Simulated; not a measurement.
# In2Li4Au2, BLYP: a self-consistent calculation at fixed positions

Program: an electronic-structure code (development build), plane waves with its own PAW datasets. The cell is strained, with displaced atoms. It was generated, and needn't be a real material.

## Input

Lengths are in Å, energies in eV and positions fractional. Keys for the starting density, mixing and convergence are left out.

```yaml
crystal:
  lattice:
    - [-3.361288, 6.731736, 3.229319]
    - [3.233752, -0.065365, 3.232514]
    - [3.147494, 3.248524, 0.020893]
  atoms:
    - { symbol: In, position: [0.030683, 0.972565, 0.968544] }
    - { symbol: In, position: [0.490707, 0.607119, 0.996555] }
    - { symbol: Li, position: [0.06898, 0.346084, 0.34547] }
    - { symbol: Li, position: [0.62961, 0.822286, 0.276623] }
    - { symbol: Au, position: [0.369503, 0.076067, 0.766065] }
    - { symbol: Au, position: [0.886508, 0.644208, 0.73674] }
    - { symbol: Li, position: [0.249112, 0.697137, 0.524955] }
    - { symbol: Li, position: [0.739009, 0.189539, 0.479536] }
kpoints:
  mp_grid: { grid: [3, 5, 5], shift: [0.5, 0.5, 0.0] }
magnetization:
  spin_polarized: false
scf:
  occupations: { method: fermi_dirac }
  lower_state_search: "off"
hamiltonian:
  pseudopotentials: { kind: paw }
  xc: blyp
basis:
  ecutwfc: 420
```

## Result

- Free energy: -38401.3722 eV per cell, -4800.1715 eV per atom (its zero depends on the PAW datasets)
- Energy extrapolated to zero smearing: -38401.3321 eV per cell
- Valence electrons: 76
- k-points at the start of the run: 38
- Spin: not polarised

Electrons near each atom are the smooth valence density's integral over a sphere (radii in Å: In 1.40, Li 1.40, Au 1.40). The spheres may overlap, only waves up to 11 Å⁻¹ are summed, and the values aren't ionic charges.

| Atom | Electrons |
|---|---|
| In 1 | 11.70 |
| In 2 | 11.82 |
| Li 3 | 2.88 |
| Li 4 | 2.74 |
| Au 5 | 18.11 |
| Au 6 | 17.90 |
| Li 7 | 2.79 |
| Li 8 | 2.76 |

Long-wave Fourier components of the smooth valence density, as its integral over the cell times exp(-iG·r), in electrons:

| h k l | d, Å | Re | Im |
|---|---|---|---|
| 1 0 0 | 7.625 | 1.55 | -3.46 |
| 1 0 1 | 3.923 | -0.11 | -1.30 |
| 0 1 0 | 3.913 | 5.54 | 12.2 |
| 0 1 1 | 3.857 | -1.06 | 11.6 |
| 1 -1 0 | 3.816 | 8.50 | -19.3 |
| 2 0 0 | 3.813 | 15.5 | 21.4 |
| 1 1 1 | 3.717 | 14.0 | -27.9 |
| 0 0 1 | 3.685 | 12.1 | 25.6 |
| 2 0 1 | 3.321 | -9.21 | 1.26 |
| 1 1 0 | 3.221 | -9.25 | -6.71 |
| 1 -1 -1 | 3.220 | -11.4 | 1.36 |
| 2 -1 0 | 3.066 | 2.08 | -6.87 |
| 2 1 1 | 2.989 | -1.99 | 0.34 |
| 1 0 -1 | 2.927 | -4.75 | -5.08 |

This state isn't known to be the ground state.
